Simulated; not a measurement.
# SeK2, a composed functional: a self-consistent calculation at fixed positions

Program: an electronic-structure code (development build), plane waves with its own PAW datasets. The cell is a slab in vacuum. It was generated, and needn't be a real material.

## Input

Lengths are in Å, energies in eV and positions fractional. Keys for the starting density, mixing and convergence are left out.

```yaml
crystal:
  lattice:
    - [5.248136, 0.0, 0.0]
    - [-0.008463, 5.279153, 0.0]
    - [0.0, 0.0, 10.869767]
  atoms:
    - { symbol: Se, position: [0.190133, 0.859356, 0.081409] }
    - { symbol: K, position: [0.625726, 0.938989, 0.262028] }
    - { symbol: K, position: [0.162353, 0.390935, 0.287274] }
kpoints:
  mp_grid: { grid: [4, 4, 1], shift: [0.5, 0.5, 0.0] }
magnetization:
  spin_polarized: false
scf:
  occupations: { method: cold, width: 0.034 }
  lower_state_search: "off"
hamiltonian:
  pseudopotentials: { kind: paw }
  xc: { exchange: r2scan, correlation: pbesol }
basis:
  ecutwfc: 500
```

## Result

- Free energy: -8576.1243 eV per cell, -2858.7081 eV per atom (its zero depends on the PAW datasets)
- Energy extrapolated to zero smearing: -8576.1243 eV per cell
- Valence electrons: 34
- k-points at the start of the run: 8
- Spin: not polarised

Electrons near each atom are the smooth valence density's integral over a sphere (radii in Å: Se 1.40, K 1.40). The spheres may overlap, only waves up to 11 Å⁻¹ are summed, and the values aren't ionic charges.

| Atom | Electrons |
|---|---|
| Se 1 | 14.85 |
| K 2 | 7.85 |
| K 3 | 7.82 |

Long-wave Fourier components of the smooth valence density, as its integral over the cell times exp(-iG·r), in electrons:

| h k l | d, Å | Re | Im |
|---|---|---|---|
| 0 0 1 | 10.870 | 11.5 | -24.1 |
| 0 0 2 | 5.435 | -6.13 | -8.08 |
| 0 1 0 | 5.279 | 10.2 | 9.30 |
| 1 0 0 | 5.248 | 4.05 | -14.3 |
| 0 1 1 | 4.749 | 12.0 | 4.42 |
| 0 1 -1 | 4.749 | 4.54 | 15.6 |
| 1 0 1 | 4.726 | -3.36 | -11.4 |
| 1 0 -1 | 4.726 | 11.1 | -8.83 |
| 0 1 2 | 3.787 | 12.2 | -1.98 |
| 0 1 -2 | 3.787 | -7.08 | 14.0 |
| 1 0 2 | 3.775 | -4.63 | -8.59 |
| 1 0 -2 | 3.775 | 11.9 | -2.37 |
| 1 -1 0 | 3.725 | -7.46 | 0.56 |
| 1 1 0 | 3.719 | 0.70 | 0.53 |

This state isn't known to be the ground state.
